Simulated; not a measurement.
# NGePH6, PBEsol: a self-consistent calculation at fixed positions

Program: an electronic-structure code (development build), plane waves with its own PAW datasets. The system is an isolated atom, molecule or cluster in a periodic box.

## Input

Lengths are in Å, energies in eV and positions fractional. Keys for the starting density, mixing and convergence are left out.

```yaml
crystal:
  lattice:
    - [12.345677, 0.0, 0.0]
    - [0.0, 11.278737, 0.0]
    - [0.0, 0.0, 11.249176]
  atoms:
    - { symbol: "N", position: [0.578892878, 0.546900402, 0.623297099] }
    - { symbol: Ge, position: [0.539180876, 0.466569446, 0.483305577] }
    - { symbol: P, position: [0.368157698, 0.395837749, 0.498547856] }
    - { symbol: H, position: [0.663111357, 0.544493704, 0.599446843] }
    - { symbol: H, position: [0.546427599, 0.631242529, 0.630273513] }
    - { symbol: H, position: [0.617653624, 0.368757471, 0.454732588] }
    - { symbol: H, position: [0.554108347, 0.557181311, 0.38923899] }
    - { symbol: H, position: [0.336888643, 0.489763053, 0.553198286] }
    - { symbol: H, position: [0.34125956, 0.428297559, 0.369726487] }
kpoints:
  mp_grid: { grid: [1, 1, 1], shift: [0.0, 0.0, 0.0] }
magnetization:
  spin_polarized: false
scf:
  occupations: { method: fixed }
  lower_state_search: "off"
hamiltonian:
  pseudopotentials: { kind: paw }
  xc: pbesol
basis:
  ecutwfc: 420
```

## Result

- Free energy: -5465.1448 eV per cell, -607.2383 eV per atom (its zero depends on the PAW datasets)
- Valence electrons: 30
- k-points at the start of the run: 1
- Spin: not polarised

Electrons near each atom are the smooth valence density's integral over a sphere (radii in Å: N 1.02, Ge 1.40, P 1.39, H 0.66). The spheres may overlap, only waves up to 11 Å⁻¹ are summed, and the values aren't ionic charges.

| Atom | Electrons |
|---|---|
| N 1 | 5.21 |
| Ge 2 | 13.77 |
| P 3 | 4.96 |
| H 4 | 0.86 |
| H 5 | 0.91 |
| H 6 | 0.70 |
| H 7 | 0.72 |
| H 8 | 0.84 |
| H 9 | 0.65 |

Long-wave Fourier components of the smooth valence density, as its integral over the cell times exp(-iG·r), in electrons:

| h k l | d, Å | Re | Im |
|---|---|---|---|
| 1 0 0 | 12.346 | -24.8 | 2.60 |
| 0 1 0 | 11.279 | -26.5 | -4.21 |
| 0 0 1 | 11.249 | -26.2 | 1.98 |
| 1 1 0 | 8.327 | 19.8 | 0.01 |
| 1 -1 0 | 8.327 | 24.7 | -5.90 |
| 1 0 1 | 8.315 | 19.9 | -3.46 |
| 1 0 -1 | 8.315 | 23.6 | -0.31 |
| 0 1 1 | 7.965 | 21.1 | 2.73 |
| 0 1 -1 | 7.965 | 25.3 | 6.31 |
| 1 1 1 | 6.693 | -14.3 | -0.29 |
| 1 1 -1 | 6.693 | -21.0 | -1.84 |
| 1 -1 1 | 6.693 | -21.4 | 7.57 |
| 1 -1 -1 | 6.693 | -21.5 | 3.58 |
| 2 0 0 | 6.173 | 13.6 | -7.06 |

This state isn't known to be the ground state.
